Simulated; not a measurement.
# YKS2, r2SCAN: a self-consistent calculation at fixed positions

Program: an electronic-structure code (development build), plane waves with its own PAW datasets. The cell matches entry 2105803 of the Crystallography Open Database, at 1.043 times its volume per atom.

## Input

Lengths are in Å, energies in eV and positions fractional. Keys for the starting density, mixing and convergence are left out.

```yaml
crystal:
  lattice:
    - [4.078371, 0.0, 0.0]
    - [-2.039185, 3.531975, 0.0]
    - [0.0, -2.354646, 7.397645]
  atoms:
    - { symbol: "Y", position: [0.5, 0.0, 0.5] }
    - { symbol: K, position: [0.0, 0.0, 0.0] }
    - { symbol: S, position: [0.23444, 0.46888, 0.70332] }
    - { symbol: S, position: [0.76556, 0.53112, 0.29668] }
kpoints:
  mp_grid: { grid: [5, 5, 3], shift: [0.0, 0.0, 0.5] }
magnetization:
  spin_polarized: false
scf:
  occupations: { method: gaussian, width: 0.0278 }
  lower_state_search: "off"
hamiltonian:
  pseudopotentials: { kind: paw }
  xc: r2scan
basis:
  ecutwfc: 500
```

## Result

- Free energy: -7222.5951 eV per cell, -1805.6488 eV per atom (its zero depends on the PAW datasets)
- Energy extrapolated to zero smearing: -7222.5951 eV per cell
- Valence electrons: 32
- k-points at the start of the run: 24
- Spin: not polarised

Electrons near each atom are the smooth valence density's integral over a sphere (radii in Å: Y 1.40, K 1.40, S 1.32). The spheres may overlap, only waves up to 11 Å⁻¹ are summed, and the values aren't ionic charges.

| Atom | Electrons |
|---|---|
| Y 1 | 8.73 |
| K 2 | 7.84 |
| S 3 | 5.40 |
| S 4 | 5.40 |

Long-wave Fourier components of the smooth valence density, as its integral over the cell times exp(-iG·r), in electrons:

| h k l | d, Å | Re | Im |
|---|---|---|---|
| 0 0 1 | 7.398 | -4.55 | 0.00 |
| 0 0 2 | 3.699 | 6.21 | 0.00 |
| 1 0 0 | 3.488 | 0.36 | 0.00 |
| 0 1 -1 | 3.488 | 0.36 | 0.00 |
| 1 -1 0 | 3.488 | 0.36 | 0.00 |
| 1 0 -1 | 3.366 | 5.05 | 0.00 |
| 1 -1 1 | 3.366 | 5.05 | 0.00 |
| 0 1 0 | 3.366 | 5.05 | 0.00 |
| 1 0 1 | 2.979 | 15.1 | 0.00 |
| 0 1 -2 | 2.979 | 15.1 | 0.00 |
| 1 -1 -1 | 2.979 | 15.1 | 0.00 |
| 1 0 -2 | 2.764 | 2.11 | 0.00 |
| 1 -1 2 | 2.764 | 2.11 | 0.00 |
| 0 1 1 | 2.764 | 2.11 | 0.00 |

This state isn't known to be the ground state.
